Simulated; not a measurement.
# Bi4Al4MnCl2, PBE: a self-consistent calculation at fixed positions

Program: an electronic-structure code (development build), plane waves with its own PAW datasets. The cell is a stack of two films. It was generated, and needn't be a real material.

## Input

Lengths are in Å, energies in eV and positions fractional. Keys for the starting density, mixing and convergence are left out.

```yaml
crystal:
  lattice:
    - [6.23762, 0.016655, 0.060987]
    - [0.01012, 3.713127, -0.084186]
    - [0.107924, -0.245169, 11.19477]
  atoms:
    - { symbol: Bi, position: [0.832636, 0.492962, 0.212761] }
    - { symbol: Bi, position: [0.809574, 0.925044, 0.539393] }
    - { symbol: Bi, position: [0.318879, 0.994823, 0.102632] }
    - { symbol: Bi, position: [0.302775, 0.444344, 0.425771] }
    - { symbol: Al, position: [0.207481, 0.44017, 0.204858] }
    - { symbol: Al, position: [0.155069, 0.97019, 0.527033] }
    - { symbol: Al, position: [0.653267, 0.958589, 0.108119] }
    - { symbol: Al, position: [0.682947, 0.468641, 0.396183] }
    - { symbol: Mn, position: [0.742408, 0.215493, 0.729871] }
    - { symbol: Cl, position: [0.430362, 0.229557, 0.875056] }
    - { symbol: Cl, position: [0.929595, 0.774429, 0.898124] }
kpoints:
  mp_grid: { grid: [3, 5, 2], shift: [0.5, 0.5, 0.0] }
magnetization:
  spin_polarized: false
scf:
  occupations: { method: fermi_dirac }
  lower_state_search: "off"
hamiltonian:
  pseudopotentials: { kind: paw }
  xc: pbe
basis:
  ecutwfc: 420
```

## Result

- Free energy: -57776.6635 eV per cell, -5252.4240 eV per atom (its zero depends on the PAW datasets)
- Energy extrapolated to zero smearing: -57776.4551 eV per cell
- Valence electrons: 101
- k-points at the start of the run: 16
- Spin: not polarised

Electrons near each atom are the smooth valence density's integral over a sphere (radii in Å: Bi 1.40, Al 1.40, Mn 1.40, Cl 1.28). The spheres may overlap, only waves up to 11 Å⁻¹ are summed, and the values aren't ionic charges.

| Atom | Electrons |
|---|---|
| Bi 1 | 13.56 |
| Bi 2 | 13.47 |
| Bi 3 | 13.65 |
| Bi 4 | 13.48 |
| Al 5 | 3.26 |
| Al 6 | 2.94 |
| Al 7 | 2.86 |
| Al 8 | 2.83 |
| Mn 9 | 14.09 |
| Cl 10 | 6.16 |
| Cl 11 | 6.10 |

Long-wave Fourier components of the smooth valence density, as its integral over the cell times exp(-iG·r), in electrons:

| h k l | d, Å | Re | Im |
|---|---|---|---|
| 0 0 1 | 11.185 | -5.42 | -7.50 |
| 1 0 0 | 6.237 | 0.48 | 12.6 |
| 0 0 2 | 5.592 | 0.29 | -6.70 |
| 1 0 1 | 5.493 | -20.5 | -8.09 |
| 1 0 -1 | 5.402 | 12.6 | -7.33 |
| 1 0 2 | 4.205 | 7.18 | -21.6 |
| 1 0 -2 | 4.124 | -12.1 | -15.7 |
| 0 0 3 | 3.728 | -21.0 | -8.57 |
| 0 1 0 | 3.710 | 3.24 | -10.5 |
| 0 1 -1 | 3.570 | -2.52 | -12.9 |
| 0 1 1 | 3.476 | 14.1 | 14.1 |
| 1 0 3 | 3.228 | -17.7 | 12.9 |
| 1 1 0 | 3.197 | -0.95 | 11.2 |
| 1 -1 0 | 3.180 | -3.74 | -7.35 |

This state isn't known to be the ground state.
